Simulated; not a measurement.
# H2Al2B2, r2SCAN: a self-consistent calculation at fixed positions

Program: an electronic-structure code (development build), plane waves with its own PAW datasets. The cell is a known structure type with other elements put in, at an estimated volume, with no exact symmetry. It was generated, and needn't be a real material.

## Input

Lengths are in Å, energies in eV and positions fractional. Keys for the starting density, mixing and convergence are left out.

```yaml
crystal:
  lattice:
    - [3.0064985, 0.05213362, -0.13134364]
    - [1.39002906, -6.26742923, 0.05212758]
    - [0.12725791, 0.05255458, -2.69008741]
  atoms:
    - { symbol: H, position: [0.93105, 0.17835, 0.754143] }
    - { symbol: H, position: [0.073811, 0.825495, 0.236361] }
    - { symbol: Al, position: [0.302716, 0.3957, 0.285906] }
    - { symbol: Al, position: [0.724537, 0.596137, 0.693873] }
    - { symbol: B, position: [0.463638, 0.079676, 0.224733] }
    - { symbol: B, position: [0.539171, 0.924399, 0.732669] }
kpoints:
  mp_grid: { grid: [6, 3, 7], shift: [0.5, 0.5, 0.0] }
magnetization:
  spin_polarized: false
scf:
  occupations: { method: fermi_dirac }
  lower_state_search: "off"
hamiltonian:
  pseudopotentials: { kind: paw }
  xc: r2scan
basis:
  ecutwfc: 500
```

## Result

- Free energy: -1418.3222 eV per cell, -236.3870 eV per atom (its zero depends on the PAW datasets)
- Energy extrapolated to zero smearing: -1418.2906 eV per cell
- Valence electrons: 14
- k-points at the start of the run: 63
- Spin: not polarised

Electrons near each atom are the smooth valence density's integral over a sphere (radii in Å: H 0.66, Al 1.40, B 1.15). The spheres may overlap, only waves up to 11 Å⁻¹ are summed, and the values aren't ionic charges.

| Atom | Electrons |
|---|---|
| H 1 | 0.51 |
| H 2 | 0.51 |
| Al 3 | 2.93 |
| Al 4 | 2.85 |
| B 5 | 3.13 |
| B 6 | 3.08 |

Long-wave Fourier components of the smooth valence density, as its integral over the cell times exp(-iG·r), in electrons:

| h k l | d, Å | Re | Im |
|---|---|---|---|
| 0 1 0 | 6.287 | 1.84 | -0.16 |
| 0 2 0 | 3.144 | 1.28 | -0.01 |
| 1 0 0 | 2.936 | -1.89 | 0.02 |
| 1 1 0 | 2.893 | -2.08 | 0.06 |
| 0 0 1 | 2.681 | -0.08 | -0.02 |
| 0 1 -1 | 2.498 | 0.41 | -0.12 |
| 1 -1 0 | 2.476 | -1.28 | -0.03 |
| 0 1 1 | 2.435 | 0.08 | -0.10 |
| 1 2 0 | 2.400 | -1.41 | 0.07 |
| 0 3 0 | 2.096 | -0.93 | 0.01 |
| 1 0 1 | 2.082 | -0.50 | -0.04 |
| 0 2 -1 | 2.077 | 0.42 | -0.12 |
| 1 1 1 | 2.048 | 0.56 | 0.04 |
| 0 2 1 | 2.005 | -0.35 | -0.09 |

This state isn't known to be the ground state.
